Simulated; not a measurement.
# Ba3MgTa2O9, r2SCAN: a self-consistent calculation at fixed positions

Program: an electronic-structure code (development build), plane waves with its own PAW datasets. The cell is strained, with displaced atoms. It was generated, and needn't be a real material.

## Input

Lengths are in Å, energies in eV and positions fractional. Keys for the starting density, mixing and convergence are left out.

```yaml
crystal:
  lattice:
    - [5.817142, -0.004754, -0.010658]
    - [-2.912683, 5.030352, 0.017748]
    - [-0.013095, 0.017618, 7.143608]
  atoms:
    - { symbol: Ba, position: [0.349445, 0.645599, 0.685012] }
    - { symbol: Ba, position: [0.648642, 0.346049, 0.341475] }
    - { symbol: Ba, position: [0.98377, 0.979799, 0.993587] }
    - { symbol: Mg, position: [0.98071, 0.013898, 0.493844] }
    - { symbol: Ta, position: [0.334473, 0.670716, 0.153091] }
    - { symbol: Ta, position: [0.63528, 0.328576, 0.835284] }
    - { symbol: O, position: [0.510371, 0.015627, 0.992099] }
    - { symbol: O, position: [0.0015, 0.513196, 0.971331] }
    - { symbol: O, position: [0.495261, 0.521113, 0.009521] }
    - { symbol: O, position: [0.175505, 0.36168, 0.320795] }
    - { symbol: O, position: [0.661028, 0.849704, 0.313446] }
    - { symbol: O, position: [0.194353, 0.845997, 0.348327] }
    - { symbol: O, position: [0.318102, 0.179761, 0.665577] }
    - { symbol: O, position: [0.821283, 0.623945, 0.667005] }
    - { symbol: O, position: [0.824785, 0.181475, 0.673247] }
kpoints:
  mp_grid: { grid: [4, 4, 3], shift: [0.5, 0.5, 0.0] }
magnetization:
  spin_polarized: false
scf:
  occupations: { method: fermi_dirac, width: 0.1194 }
  lower_state_search: "off"
hamiltonian:
  pseudopotentials: { kind: paw }
  xc: r2scan
basis:
  ecutwfc: 500
```

## Result

- Free energy: -44849.2349 eV per cell, -2989.9490 eV per atom (its zero depends on the PAW datasets)
- Energy extrapolated to zero smearing: -44849.2349 eV per cell
- Valence electrons: 120
- k-points at the start of the run: 24
- Spin: not polarised

Electrons near each atom are the smooth valence density's integral over a sphere (radii in Å: Ba 1.40, Mg 1.40, Ta 1.40, O 0.95). The spheres may overlap, only waves up to 11 Å⁻¹ are summed, and the values aren't ionic charges.

| Atom | Electrons |
|---|---|
| Ba 1 | 7.42 |
| Ba 2 | 7.38 |
| Ba 3 | 7.40 |
| Mg 4 | 9.40 |
| Ta 5 | 11.78 |
| Ta 6 | 11.81 |
| O 7 | 5.84 |
| O 8 | 5.77 |
| O 9 | 5.89 |
| O 10 | 5.74 |
| O 11 | 5.74 |
| O 12 | 5.67 |
| O 13 | 5.74 |
| O 14 | 5.76 |
| O 15 | 5.72 |

Long-wave Fourier components of the smooth valence density, as its integral over the cell times exp(-iG·r), in electrons:

| h k l | d, Å | Re | Im |
|---|---|---|---|
| 0 0 1 | 7.144 | 3.75 | 1.84 |
| 1 -1 0 | 5.039 | -0.21 | 1.81 |
| 1 0 0 | 5.032 | -5.34 | 0.14 |
| 0 1 0 | 5.028 | -3.79 | -0.80 |
| 1 -1 -1 | 4.128 | -24.6 | 0.65 |
| 0 1 1 | 4.121 | 3.03 | 0.83 |
| 1 0 -1 | 4.115 | -0.01 | -1.35 |
| 1 0 1 | 4.112 | -24.5 | -0.20 |
| 1 -1 1 | 4.107 | 2.47 | 0.27 |
| 0 1 -1 | 4.102 | -24.8 | 6.14 |
| 0 0 2 | 3.572 | -0.98 | 2.42 |
| 1 -1 -2 | 2.922 | -1.85 | 1.56 |
| 0 1 2 | 2.919 | 15.9 | 3.25 |
| 1 0 -2 | 2.913 | 15.2 | -0.49 |

This state isn't known to be the ground state.
